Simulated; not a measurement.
# Ni4C4O12, PBE +U: a self-consistent calculation at fixed positions

Program: an electronic-structure code (development build), plane waves with its own PAW datasets. The cell matches entry 9000102 of the Crystallography Open Database, at 0.989 times its volume per atom.

## Input

Lengths are in Å, energies in eV and positions fractional. Keys for the starting density, mixing and convergence are left out.

```yaml
crystal:
  lattice:
    - [0.0, 2.6448275, 9.78009054]
    - [4.58098917, 0.0, 0.0]
    - [0.0, -2.64483746, 4.89004527]
  atoms:
    - { symbol: Ni, position: [0.0, 0.0, 0.0], spin: 2.0 }
    - { symbol: Ni, position: [0.5, 0.5, 0.0], spin: 2.0 }
    - { symbol: Ni, position: [0.0, 0.5, 0.5], spin: -2.0 }
    - { symbol: Ni, position: [0.5, 0.0, 0.5], spin: -2.0 }
    - { symbol: C, position: [0.25, 0.0, 0.25] }
    - { symbol: C, position: [0.75, 0.5, 0.25] }
    - { symbol: C, position: [0.25, 0.5, 0.75] }
    - { symbol: C, position: [0.75, 0.0, 0.75] }
    - { symbol: O, position: [0.25, 0.2797, 0.25] }
    - { symbol: O, position: [0.75, 0.7797, 0.25] }
    - { symbol: O, position: [0.38985, 0.86015, 0.9703] }
    - { symbol: O, position: [0.88985, 0.36015, 0.9703] }
    - { symbol: O, position: [0.11015, 0.86015, 0.5297] }
    - { symbol: O, position: [0.61015, 0.36015, 0.5297] }
    - { symbol: O, position: [0.25, 0.2203, 0.75] }
    - { symbol: O, position: [0.75, 0.7203, 0.75] }
    - { symbol: O, position: [0.11015, 0.63985, 0.0297] }
    - { symbol: O, position: [0.61015, 0.13985, 0.0297] }
    - { symbol: O, position: [0.38985, 0.63985, 0.4703] }
    - { symbol: O, position: [0.88985, 0.13985, 0.4703] }
kpoints:
  mp_grid: { grid: [3, 4, 5], shift: [0.0, 0.0, 0.0] }
magnetization:
  spin_polarized: true
scf:
  occupations: { method: tetrahedron }
hamiltonian:
  pseudopotentials: { kind: paw }
  xc: pbe
  hubbard:
    projectors: atomic
    sites: [{ species: Ni, l: d, u: 7.1, j: 0.99 }]
basis:
  ecutwfc: 420
```

## Result

- Free energy: -31160.8615 eV per cell, -1558.0431 eV per atom (its zero depends on the PAW datasets)
- Valence electrons: 160
- k-points at the start of the run: 31
- Spin: collinear
- Total spin moment of the cell: about 0.0 μB

Electrons near each atom are the smooth valence density's integral over a sphere (radii in Å: Ni 1.38, C 1.06, O 0.95). The spheres may overlap, only waves up to 11 Å⁻¹ are summed, and the values aren't ionic charges. The spin moments are the program's own, from other spheres that don't overlap.

| Atom | Electrons | Spin moment, μB |
|---|---|---|
| Ni 1 | 17.48 | 1.74 |
| Ni 2 | 17.48 | 1.74 |
| Ni 3 | 17.48 | -1.74 |
| Ni 4 | 17.48 | -1.74 |
| C 5 | 6.02 | 0.00 |
| C 6 | 6.02 | 0.00 |
| C 7 | 6.02 | 0.00 |
| C 8 | 6.02 | 0.00 |
| O 9 | 6.02 | 0.00 |
| O 10 | 6.02 | 0.00 |
| O 11 | 6.02 | 0.00 |
| O 12 | 6.02 | 0.00 |
| O 13 | 6.02 | 0.00 |
| O 14 | 6.02 | 0.00 |
| O 15 | 6.02 | 0.00 |
| O 16 | 6.02 | 0.00 |
| O 17 | 6.02 | 0.00 |
| O 18 | 6.02 | 0.00 |
| O 19 | 6.02 | 0.00 |
| O 20 | 6.02 | 0.00 |

Long-wave Fourier components of the smooth valence density, as its integral over the cell times exp(-iG·r), in electrons:

| h k l | d, Å | Re | Im |
|---|---|---|---|
| 1 1 1 | 3.490 | 35.6 | 0.00 |
| 1 -1 1 | 3.490 | 35.6 | 0.00 |
| 2 0 0 | 3.490 | 35.6 | 0.00 |
| 2 0 2 | 2.693 | 68.2 | 0.00 |
| 3 1 1 | 2.693 | 68.2 | 0.00 |
| 3 -1 1 | 2.693 | 68.2 | 0.00 |
| 4 0 2 | 2.445 | -3.99 | 0.00 |
| 0 2 0 | 2.291 | 33.1 | 0.00 |
| 1 1 -1 | 2.291 | 33.1 | 0.00 |
| 1 -1 -1 | 2.291 | 33.1 | 0.00 |
| 2 2 1 | 2.074 | -29.7 | 0.00 |
| 2 -2 1 | 2.074 | 29.7 | 0.00 |
| 1 1 2 | 2.074 | 29.7 | 0.00 |
| 1 -1 2 | 2.074 | -29.7 | 0.00 |

This state isn't known to be the ground state.
